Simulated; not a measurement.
# Y2F6Ag2Ba2, BLYP: a self-consistent calculation at fixed positions

Program: an electronic-structure code (development build), plane waves with its own PAW datasets. The cell is a known structure type with other elements put in, then strained and with its atoms displaced. It was generated, and needn't be a real material.

## Input

Lengths are in Å, energies in eV and positions fractional. Keys for the starting density, mixing and convergence are left out.

```yaml
crystal:
  lattice:
    - [3.727288, -0.010414, -0.011568]
    - [1.880878, -6.233108, -0.01923]
    - [0.029025, -0.020386, -9.334918]
  atoms:
    - { symbol: "Y", position: [0.057029, 0.964487, 0.003645] }
    - { symbol: "Y", position: [0.93616, 0.962323, 0.4939] }
    - { symbol: F, position: [0.652309, 0.71555, 0.961083] }
    - { symbol: F, position: [0.318383, 0.301837, 0.446276] }
    - { symbol: F, position: [0.431015, 0.240319, 0.06572] }
    - { symbol: F, position: [0.662219, 0.68752, 0.560274] }
    - { symbol: Ag, position: [0.53019, 0.911607, 0.78655] }
    - { symbol: Ag, position: [0.466023, 0.094845, 0.247373] }
    - { symbol: F, position: [0.023655, 0.847325, 0.243529] }
    - { symbol: F, position: [0.971284, 0.147368, 0.760611] }
    - { symbol: Ba, position: [0.263373, 0.504085, 0.754022] }
    - { symbol: Ba, position: [0.69413, 0.509103, 0.236648] }
kpoints:
  mp_grid: { grid: [5, 3, 2], shift: [0.5, 0.0, 0.0] }
magnetization:
  spin_polarized: false
scf:
  occupations: { method: fermi_dirac }
  lower_state_search: "off"
hamiltonian:
  pseudopotentials: { kind: paw }
  xc: blyp
basis:
  ecutwfc: 420
```

## Result

- Free energy: -39741.1727 eV per cell, -3311.7644 eV per atom (its zero depends on the PAW datasets)
- Energy extrapolated to zero smearing: -39741.0614 eV per cell
- Valence electrons: 122
- k-points at the start of the run: 16
- Spin: not polarised

Electrons near each atom are the smooth valence density's integral over a sphere (radii in Å: Y 1.40, F 0.96, Ag 1.40, Ba 1.40). The spheres may overlap, only waves up to 11 Å⁻¹ are summed, and the values aren't ionic charges.

| Atom | Electrons |
|---|---|
| Y 1 | 8.98 |
| Y 2 | 8.80 |
| F 3 | 6.76 |
| F 4 | 6.67 |
| F 5 | 6.77 |
| F 6 | 6.69 |
| Ag 7 | 18.44 |
| Ag 8 | 18.54 |
| F 9 | 6.75 |
| F 10 | 6.70 |
| Ba 11 | 7.41 |
| Ba 12 | 7.41 |

Long-wave Fourier components of the smooth valence density, as its integral over the cell times exp(-iG·r), in electrons:

| h k l | d, Å | Re | Im |
|---|---|---|---|
| 0 0 1 | 9.335 | 6.14 | -1.87 |
| 0 1 0 | 6.228 | 33.4 | 3.89 |
| 0 1 1 | 5.191 | -8.93 | 1.06 |
| 0 1 -1 | 5.170 | 21.7 | 3.18 |
| 0 0 2 | 4.667 | -20.2 | 4.37 |
| 0 1 2 | 3.743 | -14.4 | 10.0 |
| 0 1 -2 | 3.727 | -9.70 | -1.27 |
| 1 1 0 | 3.576 | -19.6 | 3.61 |
| 1 0 0 | 3.565 | -20.8 | 1.74 |
| 1 1 1 | 3.348 | 15.5 | -4.66 |
| 1 0 1 | 3.336 | -10.4 | 1.19 |
| 1 1 -1 | 3.332 | -16.3 | -4.21 |
| 1 0 -1 | 3.325 | -0.42 | -2.80 |
| 0 2 0 | 3.114 | 5.37 | 0.31 |

This state isn't known to be the ground state.
